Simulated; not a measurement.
# Tl4Pd2Sr, PBE: a self-consistent calculation at fixed positions

Program: an electronic-structure code (development build), plane waves with its own PAW datasets. The cell is a crystal's, with a point defect. It was generated, and needn't be a real material.

## Input

Lengths are in Å, energies in eV and positions fractional. Keys for the starting density, mixing and convergence are left out.

```yaml
crystal:
  lattice:
    - [4.541614, -0.001449, -0.006715]
    - [2.272581, -5.571755, 0.005898]
    - [0.01217, 0.013702, -8.307765]
  atoms:
    - { symbol: Tl, position: [0.138068, 0.712215, 0.462666] }
    - { symbol: Tl, position: [0.819972, 0.295488, 0.956188] }
    - { symbol: Tl, position: [0.85071, 0.30251, 0.548644] }
    - { symbol: Tl, position: [0.154612, 0.709031, 0.080777] }
    - { symbol: Pd, position: [0.293479, 0.442996, 0.768563] }
    - { symbol: Pd, position: [0.736436, 0.56425, 0.242077] }
    - { symbol: Sr, position: [0.533644, 0.889, 0.742365] }
kpoints:
  mp_grid: { grid: [4, 3, 2], shift: [0.5, 0.5, 0.5] }
magnetization:
  spin_polarized: false
scf:
  occupations: { method: gaussian, width: 0.0117 }
  lower_state_search: "off"
hamiltonian:
  pseudopotentials: { kind: paw }
  xc: pbe
basis:
  ecutwfc: 420
```

## Result

- Free energy: -63267.4643 eV per cell, -9038.2092 eV per atom (its zero depends on the PAW datasets)
- Energy extrapolated to zero smearing: -63267.4640 eV per cell
- Valence electrons: 98
- k-points at the start of the run: 12
- Spin: not polarised

Electrons near each atom are the smooth valence density's integral over a sphere (radii in Å: Tl 1.40, Pd 1.40, Sr 1.40). The spheres may overlap, only waves up to 11 Å⁻¹ are summed, and the values aren't ionic charges.

| Atom | Electrons |
|---|---|
| Tl 1 | 11.29 |
| Tl 2 | 11.30 |
| Tl 3 | 11.27 |
| Tl 4 | 11.30 |
| Pd 5 | 17.26 |
| Pd 6 | 17.19 |
| Sr 7 | 8.01 |

Long-wave Fourier components of the smooth valence density, as its integral over the cell times exp(-iG·r), in electrons:

| h k l | d, Å | Re | Im |
|---|---|---|---|
| 0 0 1 | 8.308 | 1.33 | 6.86 |
| 0 1 0 | 5.571 | -35.1 | 5.81 |
| 0 1 -1 | 4.634 | -20.9 | -6.70 |
| 0 1 1 | 4.620 | 16.6 | 3.27 |
| 1 1 0 | 4.207 | 12.2 | -1.55 |
| 1 0 0 | 4.205 | 9.17 | 2.91 |
| 0 0 2 | 4.154 | -6.27 | -2.82 |
| 1 0 1 | 3.758 | 13.5 | -9.03 |
| 1 1 1 | 3.755 | -13.9 | -1.35 |
| 1 1 -1 | 3.751 | 16.6 | 3.78 |
| 1 0 -1 | 3.746 | -18.9 | 9.27 |
| 0 1 -2 | 3.335 | 8.09 | -4.68 |
| 0 1 2 | 3.325 | 17.0 | -6.28 |
| 1 0 2 | 2.961 | 21.5 | -1.72 |

This state isn't known to be the ground state.
